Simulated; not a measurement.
# O4F4Sb4, LDA with spin-orbit coupling: a self-consistent calculation at fixed positions

Program: an electronic-structure code (development build), plane waves with its own PAW datasets. The cell matches entry 1528321 of the Crystallography Open Database, at 0.999 times its volume per atom.

## Input

Lengths are in Å, energies in eV and positions fractional. Keys for the starting density, mixing and convergence are left out.

```yaml
crystal:
  lattice:
    - [8.869592, 0.0, 0.0]
    - [0.0, 4.097425, 0.0]
    - [0.0, 0.0, 5.480894]
  atoms:
    - { symbol: O, position: [0.0542, 0.75, 0.0903] }
    - { symbol: O, position: [0.4458, 0.25, 0.5903] }
    - { symbol: O, position: [0.5542, 0.75, 0.4097] }
    - { symbol: O, position: [0.9458, 0.25, 0.9097] }
    - { symbol: F, position: [0.2662, 0.25, 0.0473] }
    - { symbol: F, position: [0.2338, 0.75, 0.5473] }
    - { symbol: F, position: [0.7662, 0.25, 0.4527] }
    - { symbol: F, position: [0.7338, 0.75, 0.9527] }
    - { symbol: Sb, position: [0.07071, 0.25, 0.21242] }
    - { symbol: Sb, position: [0.42929, 0.75, 0.71242] }
    - { symbol: Sb, position: [0.57071, 0.25, 0.28758] }
    - { symbol: Sb, position: [0.92929, 0.75, 0.78758] }
kpoints:
  mp_grid: { grid: [2, 5, 4], shift: [0.0, 0.0, 0.5] }
magnetization:
  noncollinear: true
  spin_orbit: true
scf:
  occupations: { method: fermi_dirac }
hamiltonian:
  pseudopotentials: { kind: paw_fr }
  xc: lda
total_charge: -1
basis:
  ecutwfc: 420
```

## Result

- Free energy: -30739.3480 eV per cell, -2561.6123 eV per atom (its zero depends on the PAW datasets)
- Energy extrapolated to zero smearing: -30739.2715 eV per cell
- Valence electrons: 113
- k-points at the start of the run: 12
- Spin: spinor wavefunctions, with every site's spin moment under 0.01 μB

Electrons near each atom are the smooth valence density's integral over a sphere (radii in Å: O 0.95, F 0.96, Sb 1.40). The spheres may overlap, only waves up to 11 Å⁻¹ are summed, and the values aren't ionic charges.

| Atom | Electrons |
|---|---|
| O 1 | 5.74 |
| O 2 | 5.74 |
| O 3 | 5.74 |
| O 4 | 5.74 |
| F 5 | 6.71 |
| F 6 | 6.71 |
| F 7 | 6.71 |
| F 8 | 6.71 |
| Sb 9 | 13.40 |
| Sb 10 | 13.40 |
| Sb 11 | 13.40 |
| Sb 12 | 13.40 |

Long-wave Fourier components of the smooth valence density, as its integral over the cell times exp(-iG·r), in electrons:

| h k l | d, Å | Re | Im |
|---|---|---|---|
| 1 0 1 | 4.662 | 24.0 | 0.00 |
| 1 0 -1 | 4.662 | 24.0 | 0.00 |
| 2 0 0 | 4.435 | 20.2 | 0.00 |
| 2 0 1 | 3.448 | -34.5 | 0.00 |
| 2 0 -1 | 3.448 | 34.5 | 0.00 |
| 0 1 1 | 3.282 | -33.1 | 0.00 |
| 0 1 -1 | 3.282 | 33.1 | 0.00 |
| 1 1 1 | 3.078 | -19.3 | 0.00 |
| 1 1 -1 | 3.078 | -19.3 | 0.00 |
| 1 -1 1 | 3.078 | 19.3 | 0.00 |
| 1 -1 -1 | 3.078 | 19.3 | 0.00 |
| 2 1 0 | 3.010 | -11.7 | 0.00 |
| 2 -1 0 | 3.010 | 11.7 | 0.00 |
| 0 0 2 | 2.740 | -4.74 | 0.00 |

This state isn't known to be the ground state.
